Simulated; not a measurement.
# Mn2Mg2O6, r2SCAN: a self-consistent calculation at fixed positions

Program: an electronic-structure code (development build), plane waves with its own PAW datasets. The cell is a known structure type with other elements put in, then strained and with its atoms displaced. It was generated, and needn't be a real material.

## Input

Lengths are in Å, energies in eV and positions fractional. Keys for the starting density, mixing and convergence are left out.

```yaml
crystal:
  lattice:
    - [2.662249, -4.602032, 0.026171]
    - [-2.64016, 1.520246, 4.633342]
    - [-2.631438, -4.584243, 0.012701]
  atoms:
    - { symbol: Mn, position: [0.547629, 0.822619, 0.722842] }
    - { symbol: Mn, position: [0.53846, 0.321748, 0.236433] }
    - { symbol: Mg, position: [0.984503, 0.006972, 0.045367] }
    - { symbol: Mg, position: [0.959141, 0.48299, 0.540897] }
    - { symbol: O, position: [0.837668, 0.197116, 0.888252] }
    - { symbol: O, position: [0.064487, 0.18806, 0.275865] }
    - { symbol: O, position: [0.439396, 0.180843, 0.679838] }
    - { symbol: O, position: [0.841606, 0.69838, 0.795028] }
    - { symbol: O, position: [0.032964, 0.67033, 0.185313] }
    - { symbol: O, position: [0.479297, 0.695664, 0.371086] }
kpoints:
  mp_grid: { grid: [5, 4, 4], shift: [0.5, 0.5, 0.0] }
magnetization:
  spin_polarized: false
scf:
  occupations: { method: fermi_dirac, width: 0.0201 }
  lower_state_search: "off"
hamiltonian:
  pseudopotentials: { kind: paw }
  xc: r2scan
basis:
  ecutwfc: 500
```

## Result

- Free energy: -15066.7881 eV per cell, -1506.6788 eV per atom (its zero depends on the PAW datasets)
- Energy extrapolated to zero smearing: -15066.7749 eV per cell
- Valence electrons: 86
- k-points at the start of the run: 40
- Spin: not polarised

Electrons near each atom are the smooth valence density's integral over a sphere (radii in Å: Mn 1.40, Mg 1.40, O 0.95). The spheres may overlap, only waves up to 11 Å⁻¹ are summed, and the values aren't ionic charges.

| Atom | Electrons |
|---|---|
| Mn 1 | 13.84 |
| Mn 2 | 13.94 |
| Mg 3 | 10.83 |
| Mg 4 | 10.13 |
| O 5 | 5.59 |
| O 6 | 5.66 |
| O 7 | 5.58 |
| O 8 | 5.57 |
| O 9 | 5.57 |
| O 10 | 5.57 |

Long-wave Fourier components of the smooth valence density, as its integral over the cell times exp(-iG·r), in electrons:

| h k l | d, Å | Re | Im |
|---|---|---|---|
| 0 1 0 | 4.646 | 0.08 | -1.35 |
| 1 0 1 | 4.373 | 1.14 | -1.36 |
| 1 -1 0 | 4.357 | 1.74 | -0.44 |
| 0 0 1 | 4.346 | -0.22 | -1.01 |
| 1 0 0 | 3.854 | -1.37 | 12.0 |
| 0 1 1 | 3.823 | -1.23 | 5.55 |
| 1 -1 1 | 3.820 | -0.94 | -11.1 |
| 1 1 1 | 2.788 | 25.0 | -12.9 |
| 0 1 -1 | 2.772 | 24.6 | -10.1 |
| 1 -2 0 | 2.766 | 25.6 | 13.9 |
| 2 -1 1 | 2.658 | 21.8 | 0.59 |
| 1 -1 -1 | 2.647 | 20.1 | 5.82 |
| 1 0 2 | 2.643 | 19.9 | -3.77 |
| 1 1 0 | 2.393 | -2.13 | -2.42 |

This state isn't known to be the ground state.
